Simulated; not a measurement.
# AgCl, PBE0 with spin-orbit coupling: a self-consistent calculation at fixed positions

Program: an electronic-structure code (development build), plane waves with its own PAW datasets. The cell is a known structure type with other elements put in, then strained and with its atoms displaced. It was generated, and needn't be a real material.

## Input

Lengths are in Å, energies in eV and positions fractional. Keys for the starting density, mixing and convergence are left out.

```yaml
crystal:
  lattice:
    - [3.530918, -0.021568, 0.034982]
    - [-0.021568, 3.609039, 0.020217]
    - [0.034982, 0.020217, 3.64987]
  atoms:
    - { symbol: Ag, position: [0.011032, 0.999185, 0.003962] }
    - { symbol: Cl, position: [0.494357, 0.495547, 0.483933] }
kpoints:
  mp_grid: { grid: [3, 3, 3], shift: [0, 0, 0] }
magnetization:
  noncollinear: true
  spin_orbit: true
scf:
  occupations: { method: fermi_dirac }
hamiltonian:
  pseudopotentials: { kind: paw_fr }
  xc: pbe0
basis:
  ecutwfc: 420
```

## Result

The hybrid ran on the mesh above. Its free energy and density were then corrected to a 5×5×5 mesh, by adding the change that a PBE run showed between the two meshes.

- Free energy: -8673.2659 eV per cell, -4336.6330 eV per atom (its zero depends on the PAW datasets)
- Valence electrons: 26
- k-points at the start of the run: 14
- Spin: spinor wavefunctions, with every site's spin moment under 0.01 μB

Electrons near each atom are the smooth valence density's integral over a sphere (radii in Å: Ag 1.40, Cl 1.28). The spheres may overlap, only waves up to 11 Å⁻¹ are summed, and the values aren't ionic charges.

| Atom | Electrons |
|---|---|
| Ag 1 | 17.70 |
| Cl 2 | 6.15 |

Long-wave Fourier components of the smooth valence density, as its integral over the cell times exp(-iG·r), in electrons:

| h k l | d, Å | Re | Im |
|---|---|---|---|
| 0 0 1 | 3.649 | 9.79 | -0.81 |
| 0 1 0 | 3.609 | 9.74 | -0.05 |
| 1 0 0 | 3.530 | 9.65 | -1.13 |
| 0 1 1 | 2.581 | 14.0 | 0.12 |
| 1 0 1 | 2.562 | 13.8 | -0.69 |
| 0 1 -1 | 2.551 | 13.8 | 0.14 |
| 1 -1 0 | 2.539 | 13.7 | -0.81 |
| 1 0 -1 | 2.513 | 13.6 | -0.66 |
| 1 1 0 | 2.508 | 13.5 | -0.54 |
| 1 -1 1 | 2.090 | 7.45 | -1.06 |
| 1 1 1 | 2.088 | 7.46 | -1.06 |
| 1 -1 -1 | 2.078 | 7.44 | -0.30 |
| 1 1 -1 | 2.046 | 7.34 | -0.29 |
| 0 0 2 | 1.825 | 8.33 | -0.18 |

This state isn't known to be the ground state.
